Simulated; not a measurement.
# O2Bi2F2Y2, PBE: a self-consistent calculation at fixed positions

Program: an electronic-structure code (development build), plane waves with its own PAW datasets. The cell is a known structure type with other elements put in, at an estimated volume. It was generated, and needn't be a real material.

## Input

Lengths are in Å, energies in eV and positions fractional. Keys for the starting density, mixing and convergence are left out.

```yaml
crystal:
  lattice:
    - [2.707506, 2.707506, 0.0]
    - [2.707506, -2.707506, 0.0]
    - [0.0, 0.0, -13.729478]
  atoms:
    - { symbol: O, position: [0.25, 0.25, 0.0] }
    - { symbol: O, position: [0.75, 0.75, 0.0] }
    - { symbol: Bi, position: [0.25, 0.75, 0.9051] }
    - { symbol: Bi, position: [0.75, 0.25, 0.0949] }
    - { symbol: F, position: [0.25, 0.25, 0.5] }
    - { symbol: F, position: [0.75, 0.75, 0.5] }
    - { symbol: "Y", position: [0.25, 0.75, 0.5994] }
    - { symbol: "Y", position: [0.75, 0.25, 0.4006] }
kpoints:
  mp_grid: { grid: [5, 5, 2], shift: [0.5, 0.5, 0.0] }
magnetization:
  spin_polarized: false
scf:
  occupations: { method: fermi_dirac }
  lower_state_search: "off"
hamiltonian:
  pseudopotentials: { kind: paw }
  xc: pbe
basis:
  ecutwfc: 420
```

## Result

- Free energy: -35241.8707 eV per cell, -4405.2338 eV per atom (its zero depends on the PAW datasets)
- Energy extrapolated to zero smearing: -35241.7875 eV per cell
- Valence electrons: 78
- k-points at the start of the run: 12
- Spin: not polarised

Electrons near each atom are the smooth valence density's integral over a sphere (radii in Å: O 0.95, Bi 1.40, F 0.96, Y 1.40). The spheres may overlap, only waves up to 11 Å⁻¹ are summed, and the values aren't ionic charges.

| Atom | Electrons |
|---|---|
| O 1 | 5.63 |
| O 2 | 5.63 |
| Bi 3 | 12.69 |
| Bi 4 | 12.69 |
| F 5 | 6.76 |
| F 6 | 6.76 |
| Y 7 | 8.76 |
| Y 8 | 8.76 |

Long-wave Fourier components of the smooth valence density, as its integral over the cell times exp(-iG·r), in electrons:

| h k l | d, Å | Re | Im |
|---|---|---|---|
| 0 0 1 | 13.729 | 4.93 | 0.00 |
| 0 0 2 | 6.865 | 39.8 | 0.00 |
| 0 0 3 | 4.577 | -2.05 | 0.00 |
| 0 1 1 | 3.688 | -17.8 | 0.00 |
| 0 1 -1 | 3.688 | 17.8 | 0.00 |
| 1 0 1 | 3.688 | 17.8 | 0.00 |
| 1 0 -1 | 3.688 | -17.8 | 0.00 |
| 0 0 4 | 3.432 | -1.39 | 0.00 |
| 0 1 2 | 3.344 | -5.40 | 0.00 |
| 0 1 -2 | 3.344 | 5.40 | 0.00 |
| 1 0 2 | 3.344 | 5.40 | 0.00 |
| 1 0 -2 | 3.344 | -5.40 | 0.00 |
| 0 1 3 | 2.937 | -24.8 | 0.00 |
| 0 1 -3 | 2.937 | 24.8 | 0.00 |

This state isn't known to be the ground state.
